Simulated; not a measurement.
# Pb2Ti2O6, PBE: a self-consistent calculation at fixed positions

Program: an electronic-structure code (development build), plane waves with its own PAW datasets. The cell matches entry 2107528 of the Crystallography Open Database, at 1.006 times its volume per atom.

## Input

Lengths are in Å, energies in eV and positions fractional. Keys for the starting density, mixing and convergence are left out.

```yaml
crystal:
  lattice:
    - [3.95775098, 3.95775098, 0.0]
    - [0.0, 3.95775098, 4.02367509]
    - [3.95775098, 0.0, 4.02367509]
  atoms:
    - { symbol: Pb, position: [0.0, 0.0, 0.0] }
    - { symbol: Pb, position: [0.5, 0.5, 0.5] }
    - { symbol: Ti, position: [0.2385, 0.2615, 0.2615] }
    - { symbol: Ti, position: [0.7385, 0.7615, 0.7615] }
    - { symbol: O, position: [0.4695, 0.0305, 0.0305] }
    - { symbol: O, position: [0.9695, 0.5305, 0.5305] }
    - { symbol: O, position: [0.4685, 0.5315, 0.0315] }
    - { symbol: O, position: [0.9685, 0.0315, 0.5315] }
    - { symbol: O, position: [0.4685, 0.0315, 0.5315] }
    - { symbol: O, position: [0.9685, 0.5315, 0.0315] }
kpoints:
  mp_grid: { grid: [4, 4, 4], shift: [0.0, 0.5, 0.5] }
magnetization:
  spin_polarized: true
scf:
  occupations: { method: methfessel_paxton, width: 0.0109 }
hamiltonian:
  pseudopotentials: { kind: paw }
  xc: pbe
basis:
  ecutwfc: 420
```

## Result

- Free energy: -32224.7936 eV per cell, -3222.4794 eV per atom (its zero depends on the PAW datasets)
- Energy extrapolated to zero smearing: -32224.7936 eV per cell
- Valence electrons: 88
- k-points at the start of the run: 11
- Spin: collinear, with every site's spin moment under 0.01 μB

Electrons near each atom are the smooth valence density's integral over a sphere (radii in Å: Pb 1.40, Ti 1.40, O 0.95). The spheres may overlap, only waves up to 11 Å⁻¹ are summed, and the values aren't ionic charges.

| Atom | Electrons |
|---|---|
| Pb 1 | 11.78 |
| Pb 2 | 11.78 |
| Ti 3 | 11.83 |
| Ti 4 | 11.83 |
| O 5 | 5.68 |
| O 6 | 5.68 |
| O 7 | 5.68 |
| O 8 | 5.68 |
| O 9 | 5.68 |
| O 10 | 5.68 |

Long-wave Fourier components of the smooth valence density, as its integral over the cell times exp(-iG·r), in electrons:

| h k l | d, Å | Re | Im |
|---|---|---|---|
| 0 1 1 | 4.024 | -7.71 | 6.51 |
| 1 0 1 | 3.958 | -8.71 | 0.00 |
| 1 1 0 | 3.958 | -8.71 | 0.00 |
| 1 0 -1 | 2.822 | 19.4 | -1.28 |
| 1 1 2 | 2.822 | 19.4 | 1.28 |
| 1 2 1 | 2.822 | 19.4 | 1.28 |
| 1 -1 0 | 2.822 | 19.4 | -1.28 |
| 0 1 -1 | 2.799 | 18.8 | 0.00 |
| 2 1 1 | 2.799 | 18.8 | 0.00 |
| 0 0 2 | 2.297 | 19.6 | -6.70 |
| 0 2 0 | 2.297 | 19.6 | -6.70 |
| 2 0 0 | 2.297 | 19.6 | 6.70 |
| 2 2 2 | 2.297 | 19.6 | -6.70 |
| 0 2 2 | 2.012 | 30.8 | -15.7 |

This state isn't known to be the ground state.
